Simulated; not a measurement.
# Au2YbSi2, PBEsol: a self-consistent calculation at fixed positions

Program: an electronic-structure code (development build), plane waves with its own PAW datasets. The cell is disordered. It was generated, and needn't be a real material.

## Input

Lengths are in Å, energies in eV and positions fractional. Keys for the starting density, mixing and convergence are left out.

```yaml
crystal:
  lattice:
    - [3.999297, 0.581239, 0.992228]
    - [-0.14369, 5.289937, -0.521826]
    - [-0.275526, 0.08878, 4.844086]
  atoms:
    - { symbol: Au, position: [0.529031, 0.151171, 0.604871] }
    - { symbol: Au, position: [0.312505, 0.589586, 0.941539] }
    - { symbol: Yb, position: [0.949622, 0.119516, 0.048399] }
    - { symbol: Si, position: [0.120183, 0.834437, 0.497899] }
    - { symbol: Si, position: [0.65825, 0.600718, 0.352386] }
kpoints:
  mp_grid: { grid: [5, 4, 4], shift: [0.5, 0.5, 0.0] }
magnetization:
  spin_polarized: false
scf:
  occupations: { method: fermi_dirac }
  lower_state_search: "off"
hamiltonian:
  pseudopotentials: { kind: paw }
  xc: pbesol
basis:
  ecutwfc: 420
```

## Result

- Free energy: -40934.3367 eV per cell, -8186.8673 eV per atom (its zero depends on the PAW datasets)
- Energy extrapolated to zero smearing: -40934.2642 eV per cell
- Valence electrons: 70
- k-points at the start of the run: 40
- Spin: not polarised

Electrons near each atom are the smooth valence density's integral over a sphere (radii in Å: Au 1.40, Yb 1.40, Si 1.40). The spheres may overlap, only waves up to 11 Å⁻¹ are summed, and the values aren't ionic charges.

| Atom | Electrons |
|---|---|
| Au 1 | 17.93 |
| Au 2 | 17.85 |
| Yb 3 | 22.11 |
| Si 4 | 3.35 |
| Si 5 | 3.20 |

Long-wave Fourier components of the smooth valence density, as its integral over the cell times exp(-iG·r), in electrons:

| h k l | d, Å | Re | Im |
|---|---|---|---|
| 0 1 0 | 5.271 | 10.1 | -14.8 |
| 0 0 1 | 4.746 | 17.6 | 7.14 |
| 1 0 0 | 4.066 | -1.21 | -4.52 |
| 0 1 -1 | 3.710 | -5.67 | 3.86 |
| 1 0 1 | 3.435 | 26.4 | -21.6 |
| 1 1 0 | 3.399 | 22.3 | 10.7 |
| 0 1 1 | 3.368 | -2.88 | -0.64 |
| 1 -1 0 | 3.066 | -1.85 | 16.5 |
| 1 1 1 | 2.904 | 14.2 | -12.2 |
| 1 -1 1 | 2.852 | 16.4 | 22.1 |
| 1 0 -1 | 2.828 | 14.2 | 6.03 |
| 1 1 -1 | 2.641 | 34.1 | -3.82 |
| 0 2 0 | 2.636 | 2.06 | -34.1 |
| 0 2 -1 | 2.405 | 3.24 | -13.6 |

This state isn't known to be the ground state.
